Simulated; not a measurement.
# In2Na, r2SCAN: a self-consistent calculation at fixed positions

Program: an electronic-structure code (development build), plane waves with its own PAW datasets. The cell is a crystal's, with a point defect. It was generated, and needn't be a real material.

## Input

Lengths are in Å, energies in eV and positions fractional. Keys for the starting density, mixing and convergence are left out.

```yaml
crystal:
  lattice:
    - [-0.011329, 3.610012, 3.617496]
    - [3.59834, -0.015469, 3.621637]
    - [3.590614, 3.606427, -0.007744]
  atoms:
    - { symbol: In, position: [0.529269, 0.479679, 0.539247] }
    - { symbol: In, position: [0.81435, 0.689818, 0.724225] }
    - { symbol: Na, position: [0.251301, 0.295308, 0.191115] }
kpoints:
  mp_grid: { grid: [4, 4, 4], shift: [0.5, 0.5, 0.0] }
magnetization:
  spin_polarized: false
scf:
  occupations: { method: fermi_dirac }
  lower_state_search: "off"
hamiltonian:
  pseudopotentials: { kind: paw }
  xc: r2scan
basis:
  ecutwfc: 500
```

## Result

- Free energy: -12712.3643 eV per cell, -4237.4548 eV per atom (its zero depends on the PAW datasets)
- Energy extrapolated to zero smearing: -12712.3450 eV per cell
- Valence electrons: 35
- k-points at the start of the run: 32
- Spin: not polarised

Electrons near each atom are the smooth valence density's integral over a sphere (radii in Å: In 1.40, Na 1.40). The spheres may overlap, only waves up to 11 Å⁻¹ are summed, and the values aren't ionic charges.

| Atom | Electrons |
|---|---|
| In 1 | 11.45 |
| In 2 | 11.37 |
| Na 3 | 8.29 |

Long-wave Fourier components of the smooth valence density, as its integral over the cell times exp(-iG·r), in electrons:

| h k l | d, Å | Re | Im |
|---|---|---|---|
| 0 1 0 | 4.183 | -15.1 | 0.54 |
| 1 0 0 | 4.176 | -5.67 | 3.11 |
| 0 0 1 | 4.171 | -8.09 | 4.88 |
| 1 1 1 | 4.159 | -8.37 | 0.79 |
| 1 1 0 | 3.623 | -6.77 | 1.80 |
| 1 0 1 | 3.616 | -7.13 | -4.08 |
| 0 1 1 | 3.600 | -5.84 | -6.10 |
| 0 1 -1 | 2.564 | 17.3 | 0.00 |
| 1 -1 0 | 2.558 | 16.7 | -4.83 |
| 2 1 1 | 2.555 | 17.9 | -4.24 |
| 1 0 -1 | 2.555 | 17.5 | -5.32 |
| 1 2 1 | 2.553 | 18.0 | 0.76 |
| 1 1 2 | 2.545 | 17.1 | 1.20 |
| 1 2 0 | 2.186 | -0.34 | -0.64 |

This state isn't known to be the ground state.
